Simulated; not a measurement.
# Mg4Sb8, PBEsol: a self-consistent calculation at fixed positions

Program: an electronic-structure code (development build), plane waves with its own PAW datasets. The cell is a known structure type with other elements put in, then strained and with its atoms displaced. It was generated, and needn't be a real material.

## Input

Lengths are in Å, energies in eV and positions fractional. Keys for the starting density, mixing and convergence are left out.

```yaml
crystal:
  lattice:
    - [6.691934, 0.279767, -0.228327]
    - [0.279767, 6.572824, 0.05798]
    - [-0.228327, 0.05798, 6.610449]
  atoms:
    - { symbol: Mg, position: [0.970887, 0.015416, 0.991666] }
    - { symbol: Mg, position: [0.461171, 0.993451, 0.495381] }
    - { symbol: Mg, position: [0.480312, 0.531773, 0.998917] }
    - { symbol: Mg, position: [0.030911, 0.489477, 0.467449] }
    - { symbol: Sb, position: [0.377746, 0.380514, 0.464219] }
    - { symbol: Sb, position: [0.122502, 0.645391, 0.868714] }
    - { symbol: Sb, position: [0.883265, 0.147731, 0.633848] }
    - { symbol: Sb, position: [0.642619, 0.870708, 0.124749] }
    - { symbol: Sb, position: [0.617452, 0.644687, 0.622042] }
    - { symbol: Sb, position: [0.877363, 0.36475, 0.154117] }
    - { symbol: Sb, position: [0.139186, 0.920825, 0.346896] }
    - { symbol: Sb, position: [0.393582, 0.146929, 0.788747] }
kpoints:
  mp_grid: { grid: [3, 3, 3], shift: [0.0, 0.0, 0.0] }
magnetization:
  spin_polarized: false
scf:
  occupations: { method: gaussian, width: 0.1243 }
  lower_state_search: "off"
hamiltonian:
  pseudopotentials: { kind: paw }
  xc: pbesol
basis:
  ecutwfc: 420
```

## Result

- Free energy: -58906.6183 eV per cell, -4908.8849 eV per atom (its zero depends on the PAW datasets)
- Energy extrapolated to zero smearing: -58906.5944 eV per cell
- Valence electrons: 160
- k-points at the start of the run: 14
- Spin: not polarised

Electrons near each atom are the smooth valence density's integral over a sphere (radii in Å: Mg 1.40, Sb 1.40). The spheres may overlap, only waves up to 11 Å⁻¹ are summed, and the values aren't ionic charges.

| Atom | Electrons |
|---|---|
| Mg 1 | 9.43 |
| Mg 2 | 9.81 |
| Mg 3 | 9.14 |
| Mg 4 | 9.42 |
| Sb 5 | 13.45 |
| Sb 6 | 13.12 |
| Sb 7 | 13.13 |
| Sb 8 | 13.09 |
| Sb 9 | 13.20 |
| Sb 10 | 13.17 |
| Sb 11 | 13.21 |
| Sb 12 | 13.29 |

Long-wave Fourier components of the smooth valence density, as its integral over the cell times exp(-iG·r), in electrons:

| h k l | d, Å | Re | Im |
|---|---|---|---|
| 1 0 0 | 6.662 | -0.57 | -2.87 |
| 0 0 1 | 6.598 | -9.56 | 5.95 |
| 0 1 0 | 6.554 | 2.19 | -2.54 |
| 1 1 0 | 4.885 | 1.29 | -3.99 |
| 1 0 -1 | 4.860 | 2.27 | 19.8 |
| 0 1 1 | 4.702 | 5.33 | 8.14 |
| 0 1 -1 | 4.600 | -3.20 | 12.5 |
| 1 0 1 | 4.532 | 12.6 | 0.75 |
| 1 -1 0 | 4.485 | 2.66 | 6.88 |
| 1 1 -1 | 3.993 | 20.0 | 5.57 |
| 1 1 1 | 3.862 | -0.80 | 3.86 |
| 1 -1 -1 | 3.821 | -2.29 | 1.19 |
| 1 -1 1 | 3.607 | 2.20 | 10.6 |
| 2 0 0 | 3.331 | 28.7 | 5.36 |

This state isn't known to be the ground state.
